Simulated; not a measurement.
# Sn4Pd4Sm4, PBE: a self-consistent calculation at fixed positions

Program: an electronic-structure code (development build), plane waves with its own PAW datasets. The cell is strained, with displaced atoms. It was generated, and needn't be a real material.

## Input

Lengths are in Å, energies in eV and positions fractional. Keys for the starting density, mixing and convergence are left out.

```yaml
crystal:
  lattice:
    - [7.059372, 0.005568, 0.004496]
    - [0.003524, 4.470467, -0.002936]
    - [0.004876, -0.005031, 7.64566]
  atoms:
    - { symbol: Sn, position: [0.281754, 0.254452, 0.420835] }
    - { symbol: Sn, position: [0.200521, 0.72364, 0.925452] }
    - { symbol: Sn, position: [0.823436, 0.27098, 0.088702] }
    - { symbol: Sn, position: [0.695033, 0.732799, 0.601036] }
    - { symbol: Pd, position: [0.183134, 0.236659, 0.096208] }
    - { symbol: Pd, position: [0.3102, 0.737029, 0.598005] }
    - { symbol: Pd, position: [0.718907, 0.237859, 0.424511] }
    - { symbol: Pd, position: [0.797008, 0.72889, 0.910259] }
    - { symbol: Sm, position: [0.038633, 0.243129, 0.706505] }
    - { symbol: Sm, position: [0.498563, 0.762221, 0.208861] }
    - { symbol: Sm, position: [0.520888, 0.256038, 0.796943] }
    - { symbol: Sm, position: [0.992126, 0.796897, 0.282238] }
kpoints:
  mp_grid: { grid: [3, 4, 3], shift: [0.0, 0.5, 0.5] }
magnetization:
  spin_polarized: false
scf:
  occupations: { method: fermi_dirac }
  lower_state_search: "off"
hamiltonian:
  pseudopotentials: { kind: paw }
  xc: pbe
basis:
  ecutwfc: 420
```

## Result

- Free energy: -84955.8601 eV per cell, -7079.6550 eV per atom (its zero depends on the PAW datasets)
- Energy extrapolated to zero smearing: -84954.3932 eV per cell
- Valence electrons: 192
- k-points at the start of the run: 18
- Spin: not polarised

Electrons near each atom are the smooth valence density's integral over a sphere (radii in Å: Sn 1.40, Pd 1.40, Sm 1.40). The spheres may overlap, only waves up to 11 Å⁻¹ are summed, and the values aren't ionic charges.

| Atom | Electrons |
|---|---|
| Sn 1 | 12.63 |
| Sn 2 | 12.64 |
| Sn 3 | 12.71 |
| Sn 4 | 12.66 |
| Pd 5 | 17.67 |
| Pd 6 | 17.56 |
| Pd 7 | 17.48 |
| Pd 8 | 17.61 |
| Sm 9 | 13.86 |
| Sm 10 | 13.76 |
| Sm 11 | 13.83 |
| Sm 12 | 13.90 |

Long-wave Fourier components of the smooth valence density, as the integral over the cell of the density times exp(-iG·r), in electrons:

| h k l | d, Å | Re | Im |
|---|---|---|---|
| 0 0 1 | 7.646 | 1.14 | 1.57 |
| 1 0 0 | 7.059 | 4.64 | -0.58 |
| 1 0 1 | 5.190 | 15.9 | -5.35 |
| 1 0 -1 | 5.183 | 16.4 | 6.23 |
| 0 1 0 | 4.471 | -1.05 | -0.74 |
| 0 1 -1 | 3.861 | 5.81 | 10.0 |
| 0 1 1 | 3.857 | -11.3 | -4.24 |
| 0 0 2 | 3.823 | 4.64 | -4.96 |
| 1 1 0 | 3.780 | 0.83 | -7.99 |
| 1 -1 0 | 3.774 | 4.40 | 5.83 |
| 2 0 0 | 3.530 | -31.7 | -4.93 |
| 1 1 -1 | 3.389 | -10.3 | 0.33 |
| 1 1 1 | 3.388 | -14.7 | -3.41 |
| 1 -1 1 | 3.387 | 10.4 | -4.99 |

This state isn't known to be the ground state. Spin polarisation was switched off, and a magnetic state may lie much lower.
